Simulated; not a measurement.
# Ba4Nb2O12Fe2, PBE +U: a self-consistent calculation at fixed positions

Program: an electronic-structure code (development build), plane waves with its own PAW datasets. The cell is a known structure type with other elements put in, at an estimated volume. It was generated, and needn't be a real material.

## Input

Lengths are in Å, energies in eV and positions fractional. Keys for the starting density, mixing and convergence are left out.

```yaml
crystal:
  lattice:
    - [4.02382724, 8.04765449, 4.02382724]
    - [4.02382724, 0.0, 4.02382724]
    - [-4.02382724, 0.0, 4.02382724]
  atoms:
    - { symbol: Ba, position: [0.25, 0.25, 0.0], spin: 0.0 }
    - { symbol: Ba, position: [0.75, 0.25, 0.5], spin: 0.0 }
    - { symbol: Ba, position: [0.25, 0.75, 0.5], spin: 0.0 }
    - { symbol: Ba, position: [0.75, 0.75, 0.0], spin: 0.0 }
    - { symbol: Nb, position: [0.0, 0.0, 0.0], spin: 1.0 }
    - { symbol: Nb, position: [0.5, 0.0, 0.5], spin: -1.0 }
    - { symbol: O, position: [0.0, 0.2318, 0.7682], spin: 0.0 }
    - { symbol: O, position: [0.5, 0.2318, 0.2682], spin: 0.0 }
    - { symbol: O, position: [0.2318, 0.7682, 0.0], spin: 0.0 }
    - { symbol: O, position: [0.7318, 0.7682, 0.5], spin: 0.0 }
    - { symbol: O, position: [0.0, 0.7682, 0.2318], spin: 0.0 }
    - { symbol: O, position: [0.5, 0.7682, 0.7318], spin: 0.0 }
    - { symbol: O, position: [0.2682, 0.2318, 0.5], spin: 0.0 }
    - { symbol: O, position: [0.7682, 0.2318, 0.0], spin: 0.0 }
    - { symbol: O, position: [0.0, 0.2318, 0.2318], spin: 0.0 }
    - { symbol: O, position: [0.5, 0.2318, 0.7318], spin: 0.0 }
    - { symbol: O, position: [0.0, 0.7682, 0.7682], spin: 0.0 }
    - { symbol: O, position: [0.5, 0.7682, 0.2682], spin: 0.0 }
    - { symbol: Fe, position: [0.0, 0.5, 0.5], spin: 4.0 }
    - { symbol: Fe, position: [0.5, 0.5, 0.0], spin: -4.0 }
kpoints:
  mp_grid: { grid: [3, 4, 3], shift: [0.5, 0.0, 0.5] }
magnetization:
  spin_polarized: true
scf:
  occupations: { method: cold, width: 0.0137 }
hamiltonian:
  pseudopotentials: { kind: paw }
  xc: pbe
  hubbard:
    projectors: all-electron-ortho-atomic
    sites: [{ species: Fe, l: d, u_eff: 1.79 }]
basis:
  ecutwfc: 420
```

## Result

- Free energy: -48688.1055 eV per cell, -2434.4053 eV per atom (its zero depends on the PAW datasets)
- Energy extrapolated to zero smearing: -48688.1055 eV per cell
- Valence electrons: 170
- k-points at the start of the run: 14
- Spin: collinear
- Total spin moment of the cell: about 0.0 μB

Electrons near each atom are the smooth valence density's integral over a sphere (radii in Å: Ba 1.40, Nb 1.40, O 0.95, Fe 1.40). The spheres may overlap, only waves up to 11 Å⁻¹ are summed, and the values aren't ionic charges. The spin moments are the program's own, from other spheres that don't overlap.

| Atom | Electrons | Spin moment, μB |
|---|---|---|
| Ba 1 | 7.43 | 0.00 |
| Ba 2 | 7.43 | 0.00 |
| Ba 3 | 7.43 | 0.00 |
| Ba 4 | 7.43 | 0.00 |
| Nb 5 | 13.34 | 0.01 |
| Nb 6 | 13.34 | -0.01 |
| O 7 | 5.78 | 0.11 |
| O 8 | 5.78 | -0.11 |
| O 9 | 5.78 | -0.10 |
| O 10 | 5.78 | 0.10 |
| O 11 | 5.78 | 0.11 |
| O 12 | 5.78 | -0.11 |
| O 13 | 5.78 | 0.10 |
| O 14 | 5.78 | -0.10 |
| O 15 | 5.78 | 0.11 |
| O 16 | 5.78 | -0.11 |
| O 17 | 5.78 | 0.11 |
| O 18 | 5.78 | -0.11 |
| Fe 19 | 15.15 | 3.90 |
| Fe 20 | 15.15 | -3.90 |

Long-wave Fourier components of the smooth valence density, as its integral over the cell times exp(-iG·r), in electrons:

| h k l | d, Å | Re | Im |
|---|---|---|---|
| 0 1 0 | 4.646 | -0.46 | 0.00 |
| 1 0 1 | 4.646 | -0.46 | 0.00 |
| 2 1 0 | 4.646 | -0.46 | 0.00 |
| 1 0 -1 | 4.646 | -0.46 | 0.00 |
| 2 0 0 | 4.024 | 42.9 | 0.00 |
| 1 1 1 | 4.024 | 42.9 | 0.00 |
| 1 1 -1 | 4.024 | 42.9 | 0.00 |
| 1 -1 1 | 2.845 | 30.1 | 0.00 |
| 1 -1 -1 | 2.845 | 30.1 | 0.00 |
| 3 1 1 | 2.845 | 30.1 | 0.00 |
| 3 1 -1 | 2.845 | 30.1 | 0.00 |
| 0 0 2 | 2.845 | 30.1 | 0.00 |
| 2 2 0 | 2.845 | 30.1 | 0.00 |
| 2 -1 0 | 2.426 | -10.9 | 0.00 |

This state isn't known to be the ground state.
